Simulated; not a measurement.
# MnPtSb, PBE: a self-consistent calculation at fixed positions

Program: an electronic-structure code (development build), plane waves with its own PAW datasets. The cell matches entry 1537973 of the Crystallography Open Database, at 0.975 times its volume per atom.

## Input

Lengths are in Å, energies in eV and positions fractional. Keys for the starting density, mixing and convergence are left out.

```yaml
crystal:
  lattice:
    - [0.0, 3.07882, 3.07882]
    - [3.07882, 0.0, 3.07882]
    - [3.07882, 3.07882, 0.0]
  atoms:
    - { symbol: Mn, position: [0.25, 0.25, 0.25] }
    - { symbol: Pt, position: [0.5, 0.5, 0.5] }
    - { symbol: Sb, position: [0.0, 0.0, 0.0] }
kpoints:
  mp_grid: { grid: [5, 5, 5], shift: [0.0, 0.0, 0.0] }
magnetization:
  spin_polarized: false
scf:
  occupations: { method: fermi_dirac }
  lower_state_search: "off"
hamiltonian:
  pseudopotentials: { kind: paw }
  xc: pbe
basis:
  ecutwfc: 420
```

## Result

- Free energy: -22905.9351 eV per cell, -7635.3117 eV per atom (its zero depends on the PAW datasets)
- Energy extrapolated to zero smearing: -22905.8495 eV per cell
- Valence electrons: 48
- k-points at the start of the run: 10
- Spin: not polarised

Electrons near each atom are the smooth valence density's integral over a sphere (radii in Å: Mn 1.40, Pt 1.40, Sb 1.40). The spheres may overlap, only waves up to 11 Å⁻¹ are summed, and the values aren't ionic charges.

| Atom | Electrons |
|---|---|
| Mn 1 | 14.65 |
| Pt 2 | 16.88 |
| Sb 3 | 13.14 |

Long-wave Fourier components of the smooth valence density, as its integral over the cell times exp(-iG·r), in electrons:

| h k l | d, Å | Re | Im |
|---|---|---|---|
| 0 0 1 | 3.555 | -2.40 | -11.4 |
| 0 1 0 | 3.555 | -2.40 | -11.4 |
| 1 0 0 | 3.555 | -2.40 | -11.4 |
| 1 1 1 | 3.555 | -2.40 | 11.4 |
| 0 1 1 | 3.079 | 9.54 | 0.00 |
| 1 0 1 | 3.079 | 9.54 | 0.00 |
| 1 1 0 | 3.079 | 9.54 | 0.00 |
| 0 1 -1 | 2.177 | 21.9 | 0.00 |
| 1 0 -1 | 2.177 | 21.9 | 0.00 |
| 1 1 2 | 2.177 | 21.9 | 0.00 |
| 1 2 1 | 2.177 | 21.9 | 0.00 |
| 1 -1 0 | 2.177 | 21.9 | 0.00 |
| 2 1 1 | 2.177 | 21.9 | 0.00 |
| 0 1 2 | 1.857 | -0.22 | 6.82 |

This state isn't known to be the ground state.
